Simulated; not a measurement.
# TiTe, PBE: a self-consistent calculation at fixed positions

Program: an electronic-structure code (development build), plane waves with its own PAW datasets. The cell is a known structure type with other elements put in, at an estimated volume. It was generated, and needn't be a real material.

## Input

Lengths are in Å, energies in eV and positions fractional. Keys for the starting density, mixing and convergence are left out.

```yaml
crystal:
  lattice:
    - [0.0, 3.0596036, 3.0596036]
    - [3.0596036, 0.0, 3.0596036]
    - [3.0596036, 3.0596036, 0.0]
  atoms:
    - { symbol: Ti, position: [0.0, 0.0, 0.0], spin: 2.0 }
    - { symbol: Te, position: [0.5, 0.5, 0.5] }
kpoints:
  mp_grid: { grid: [5, 5, 5], shift: [0.0, 0.0, 0.0] }
magnetization:
  spin_polarized: true
scf:
  occupations: { method: fermi_dirac }
hamiltonian:
  pseudopotentials: { kind: paw }
  xc: pbe
basis:
  ecutwfc: 420
```

## Result

- Free energy: -9480.0673 eV per cell, -4740.0336 eV per atom (its zero depends on the PAW datasets)
- Energy extrapolated to zero smearing: -9479.9965 eV per cell
- Valence electrons: 28
- k-points at the start of the run: 10
- Spin: collinear
- Total spin moment of the cell: about 1.9 μB

Electrons near each atom are the smooth valence density's integral over a sphere (radii in Å: Ti 1.40, Te 1.40). The spheres may overlap, only waves up to 11 Å⁻¹ are summed, and the values aren't ionic charges. The spin moments are the program's own, from other spheres that don't overlap.

| Atom | Electrons | Spin moment, μB |
|---|---|---|
| Ti 1 | 10.52 | 1.64 |
| Te 2 | 14.16 | -0.06 |

Long-wave Fourier components of the smooth valence density, as its integral over the cell times exp(-iG·r), in electrons:

| h k l | d, Å | Re | Im |
|---|---|---|---|
| 0 1 0 | 3.533 | -2.55 | 0.00 |
| 1 0 0 | 3.533 | -2.55 | 0.00 |
| 0 0 1 | 3.533 | -2.55 | 0.00 |
| 1 1 1 | 3.533 | -2.55 | 0.00 |
| 0 1 1 | 3.060 | 16.9 | 0.00 |
| 1 0 1 | 3.060 | 16.9 | 0.00 |
| 1 1 0 | 3.060 | 16.9 | 0.00 |
| 0 1 -1 | 2.163 | 12.0 | 0.00 |
| 1 0 -1 | 2.163 | 12.0 | 0.00 |
| 1 1 2 | 2.163 | 12.0 | 0.00 |
| 1 2 1 | 2.163 | 12.0 | 0.00 |
| 1 -1 0 | 2.163 | 12.0 | 0.00 |
| 2 1 1 | 2.163 | 12.0 | 0.00 |
| 0 2 1 | 1.845 | -0.88 | 0.00 |

This state isn't known to be the ground state.
